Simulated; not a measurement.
# Ir12Hf4, PBE: a self-consistent calculation at fixed positions

Program: an electronic-structure code (development build), plane waves with its own PAW datasets. The cell is a slab in vacuum. It was generated, and needn't be a real material.

## Input

Lengths are in Å, energies in eV and positions fractional. Keys for the starting density, mixing and convergence are left out.

```yaml
crystal:
  lattice:
    - [3.987928, 0.0, 0.0]
    - [-0.063346, -3.929147, 0.0]
    - [0.0, 0.0, 27.664408]
  atoms:
    - { symbol: Ir, position: [0.501427, 0.502355, 0.036882] }
    - { symbol: Ir, position: [0.507362, 0.496478, 0.175411] }
    - { symbol: Ir, position: [0.518794, 0.480651, 0.320567] }
    - { symbol: Ir, position: [0.518988, 0.461937, 0.461974] }
    - { symbol: Ir, position: [0.521674, 0.980579, 0.106122] }
    - { symbol: Ir, position: [0.499683, 0.985576, 0.247619] }
    - { symbol: Ir, position: [0.510388, 0.965639, 0.391771] }
    - { symbol: Ir, position: [0.520365, 0.948931, 0.534812] }
    - { symbol: Ir, position: [0.018918, 0.499379, 0.107106] }
    - { symbol: Ir, position: [0.014776, 0.478816, 0.248866] }
    - { symbol: Ir, position: [0.011162, 0.453583, 0.39215] }
    - { symbol: Ir, position: [0.025298, 0.461761, 0.535792] }
    - { symbol: Hf, position: [0.991114, 0.999713, 0.037088] }
    - { symbol: Hf, position: [0.985895, 0.982024, 0.178101] }
    - { symbol: Hf, position: [0.995857, 0.967732, 0.322591] }
    - { symbol: Hf, position: [0.017011, 0.959226, 0.462956] }
kpoints:
  mp_grid: { grid: [5, 5, 1], shift: [0.0, 0.0, 0.0] }
magnetization:
  spin_polarized: false
scf:
  occupations: { method: fermi_dirac }
  lower_state_search: "off"
hamiltonian:
  pseudopotentials: { kind: paw }
  xc: pbe
basis:
  ecutwfc: 420
```

## Result

- Free energy: -206115.5778 eV per cell, -12882.2236 eV per atom (its zero depends on the PAW datasets)
- Energy extrapolated to zero smearing: -206115.3843 eV per cell
- Valence electrons: 308
- k-points at the start of the run: 13
- Spin: not polarised

Electrons near each atom are the smooth valence density's integral over a sphere (radii in Å: Ir 1.40, Hf 1.40). The spheres may overlap, only waves up to 11 Å⁻¹ are summed, and the values aren't ionic charges.

| Atom | Electrons |
|---|---|
| Ir 1 | 16.01 |
| Ir 2 | 16.16 |
| Ir 3 | 16.14 |
| Ir 4 | 16.10 |
| Ir 5 | 16.21 |
| Ir 6 | 16.11 |
| Ir 7 | 16.18 |
| Ir 8 | 15.82 |
| Ir 9 | 16.19 |
| Ir 10 | 16.10 |
| Ir 11 | 16.18 |
| Ir 12 | 15.81 |
| Hf 13 | 24.08 |
| Hf 14 | 24.36 |
| Hf 15 | 24.31 |
| Hf 16 | 24.28 |

Long-wave Fourier components of the smooth valence density, as its integral over the cell times exp(-iG·r), in electrons:

| h k l | d, Å | Re | Im |
|---|---|---|---|
| 0 0 1 | 27.664 | -32.1 | -165 |
| 0 0 2 | 13.832 | 34.7 | -15.0 |
| 0 0 3 | 9.222 | -25.4 | -41.6 |
| 0 0 4 | 6.916 | 21.7 | -23.3 |
| 0 0 5 | 5.533 | -12.1 | -10.3 |
| 0 0 6 | 4.611 | 22.0 | -27.2 |
| 1 0 0 | 3.987 | 31.4 | 3.56 |
| 0 0 7 | 3.952 | -2.11 | -31.5 |
| 1 0 1 | 3.947 | 2.39 | -15.1 |
| 1 0 -1 | 3.947 | -3.80 | 20.4 |
| 0 1 0 | 3.929 | 30.6 | 8.02 |
| 0 1 1 | 3.890 | 4.26 | -18.9 |
| 0 1 -1 | 3.890 | -4.30 | 16.3 |
| 1 0 2 | 3.831 | 5.21 | -0.91 |

This state isn't known to be the ground state.
